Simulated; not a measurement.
# Fe2O4, r2SCAN: a self-consistent calculation at fixed positions

Program: an electronic-structure code (development build), plane waves with its own PAW datasets. The cell is a known structure type with other elements put in, at an estimated volume. It was generated, and needn't be a real material.

## Input

Lengths are in Å, energies in eV and positions fractional. Keys for the starting density, mixing and convergence are left out.

```yaml
crystal:
  lattice:
    - [4.49313076, 0.0, 0.0]
    - [0.0, 4.49313076, 0.0]
    - [0.0, 0.0, 2.95356704]
  atoms:
    - { symbol: Fe, position: [0.0, 0.0, 0.0], spin: 4.0 }
    - { symbol: Fe, position: [0.5, 0.5, 0.5], spin: 4.0 }
    - { symbol: O, position: [0.304, 0.304, 0.0] }
    - { symbol: O, position: [0.696, 0.696, 0.0] }
    - { symbol: O, position: [0.804, 0.196, 0.5] }
    - { symbol: O, position: [0.196, 0.804, 0.5] }
kpoints:
  mp_grid: { grid: [4, 4, 6], shift: [0.0, 0.0, 0.0] }
magnetization:
  spin_polarized: true
scf:
  occupations: { method: gaussian, width: 0.025 }
hamiltonian:
  pseudopotentials: { kind: paw }
  xc: r2scan
basis:
  ecutwfc: 500
```

## Result

- Free energy: -11243.6433 eV per cell, -1873.9405 eV per atom (its zero depends on the PAW datasets)
- Energy extrapolated to zero smearing: -11243.6430 eV per cell
- Valence electrons: 56
- k-points at the start of the run: 24
- Spin: collinear
- Total spin moment of the cell: about 8.0 μB

Electrons near each atom are the smooth valence density's integral over a sphere (radii in Å: Fe 1.40, O 0.95). The spheres may overlap, only waves up to 11 Å⁻¹ are summed, and the values aren't ionic charges. The spin moments are the program's own, from other spheres that don't overlap.

| Atom | Electrons | Spin moment, μB |
|---|---|---|
| Fe 1 | 16.38 | 3.31 |
| Fe 2 | 16.38 | 3.31 |
| O 3 | 5.69 | 0.19 |
| O 4 | 5.69 | 0.19 |
| O 5 | 5.69 | 0.19 |
| O 6 | 5.69 | 0.19 |

Long-wave Fourier components of the smooth valence density, as its integral over the cell times exp(-iG·r), in electrons:

| h k l | d, Å | Re | Im |
|---|---|---|---|
| 1 1 0 | 3.177 | 24.8 | 0.00 |
| 1 -1 0 | 3.177 | 24.8 | 0.00 |
| 0 1 1 | 2.468 | 14.6 | 0.00 |
| 0 1 -1 | 2.468 | 14.6 | 0.00 |
| 1 0 1 | 2.468 | 14.6 | 0.00 |
| 1 0 -1 | 2.468 | 14.6 | 0.00 |
| 0 2 0 | 2.247 | 7.64 | 0.00 |
| 2 0 0 | 2.247 | 7.64 | 0.00 |
| 1 1 1 | 2.163 | -11.9 | 0.00 |
| 1 1 -1 | 2.163 | -11.9 | 0.00 |
| 1 -1 1 | 2.163 | 11.9 | 0.00 |
| 1 -1 -1 | 2.163 | 11.9 | 0.00 |
| 1 2 0 | 2.009 | 7.20 | 0.00 |
| 1 -2 0 | 2.009 | -7.20 | 0.00 |

This state isn't known to be the ground state.
